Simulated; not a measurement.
# As4Se8Na4, BLYP: a self-consistent calculation at fixed positions

Program: an electronic-structure code (development build), plane waves with its own PAW datasets. The cell is a known structure type with other elements put in, at an estimated volume. It was generated, and needn't be a real material.

## Input

Lengths are in Å, energies in eV and positions fractional. Keys for the starting density, mixing and convergence are left out.

```yaml
crystal:
  lattice:
    - [6.015365, 0.0, 0.0]
    - [0.0, 11.59088, 0.0]
    - [-0.29475, 0.0, 5.719671]
  atoms:
    - { symbol: As, position: [0.4612, 0.141, 0.7786] }
    - { symbol: As, position: [0.5388, 0.641, 0.7214] }
    - { symbol: As, position: [0.5388, 0.859, 0.2214] }
    - { symbol: As, position: [0.4612, 0.359, 0.2786] }
    - { symbol: Se, position: [0.5235, 0.1604, 0.3693] }
    - { symbol: Se, position: [0.4765, 0.6604, 0.1307] }
    - { symbol: Se, position: [0.4765, 0.8396, 0.6307] }
    - { symbol: Se, position: [0.5235, 0.3396, 0.8693] }
    - { symbol: Na, position: [0.0094, 0.1249, 0.269] }
    - { symbol: Na, position: [0.9906, 0.6249, 0.231] }
    - { symbol: Na, position: [0.9906, 0.8751, 0.731] }
    - { symbol: Na, position: [0.0094, 0.3751, 0.769] }
    - { symbol: Se, position: [0.0906, 0.3756, 0.275] }
    - { symbol: Se, position: [0.9094, 0.8756, 0.225] }
    - { symbol: Se, position: [0.9094, 0.6244, 0.725] }
    - { symbol: Se, position: [0.0906, 0.1244, 0.775] }
kpoints:
  mp_grid: { grid: [3, 2, 3], shift: [0.5, 0.0, 0.5] }
magnetization:
  spin_polarized: false
scf:
  occupations: { method: fermi_dirac }
  lower_state_search: "off"
hamiltonian:
  pseudopotentials: { kind: paw }
  xc: blyp
basis:
  ecutwfc: 420
```

## Result

- Free energy: -69273.7729 eV per cell, -4329.6108 eV per atom (its zero depends on the PAW datasets)
- Energy extrapolated to zero smearing: -69273.7720 eV per cell
- Valence electrons: 224
- k-points at the start of the run: 10
- Spin: not polarised

Electrons near each atom are the smooth valence density's integral over a sphere (radii in Å: As 1.40, Se 1.40, Na 1.40). The spheres may overlap, only waves up to 11 Å⁻¹ are summed, and the values aren't ionic charges.

| Atom | Electrons |
|---|---|
| As 1 | 14.17 |
| As 2 | 14.17 |
| As 3 | 14.17 |
| As 4 | 14.17 |
| Se 5 | 15.12 |
| Se 6 | 15.12 |
| Se 7 | 15.12 |
| Se 8 | 15.12 |
| Na 9 | 8.27 |
| Na 10 | 8.27 |
| Na 11 | 8.27 |
| Na 12 | 8.27 |
| Se 13 | 15.19 |
| Se 14 | 15.19 |
| Se 15 | 15.19 |
| Se 16 | 15.19 |

Long-wave Fourier components of the smooth valence density, as the integral over the cell of the density times exp(-iG·r), in electrons:

| h k l | d, Å | Re | Im |
|---|---|---|---|
| 1 0 0 | 6.007 | -27.1 | 0.00 |
| 0 2 0 | 5.795 | -34.5 | 0.00 |
| 1 1 0 | 5.334 | -25.3 | 0.00 |
| 1 -1 0 | 5.334 | 25.3 | 0.00 |
| 0 1 1 | 5.129 | -10.7 | 0.00 |
| 0 1 -1 | 5.129 | -10.7 | 0.00 |
| 1 2 0 | 4.171 | 31.3 | 0.00 |
| 1 -2 0 | 4.171 | 31.3 | 0.00 |
| 0 2 1 | 4.071 | 32.7 | 0.00 |
| 0 2 -1 | 4.071 | -32.7 | 0.00 |
| 1 1 -1 | 3.993 | -12.6 | 0.00 |
| 1 -1 -1 | 3.993 | -12.6 | 0.00 |
| 1 1 1 | 3.815 | 42.3 | 0.00 |
| 1 -1 1 | 3.815 | 42.3 | 0.00 |

This state isn't known to be the ground state.
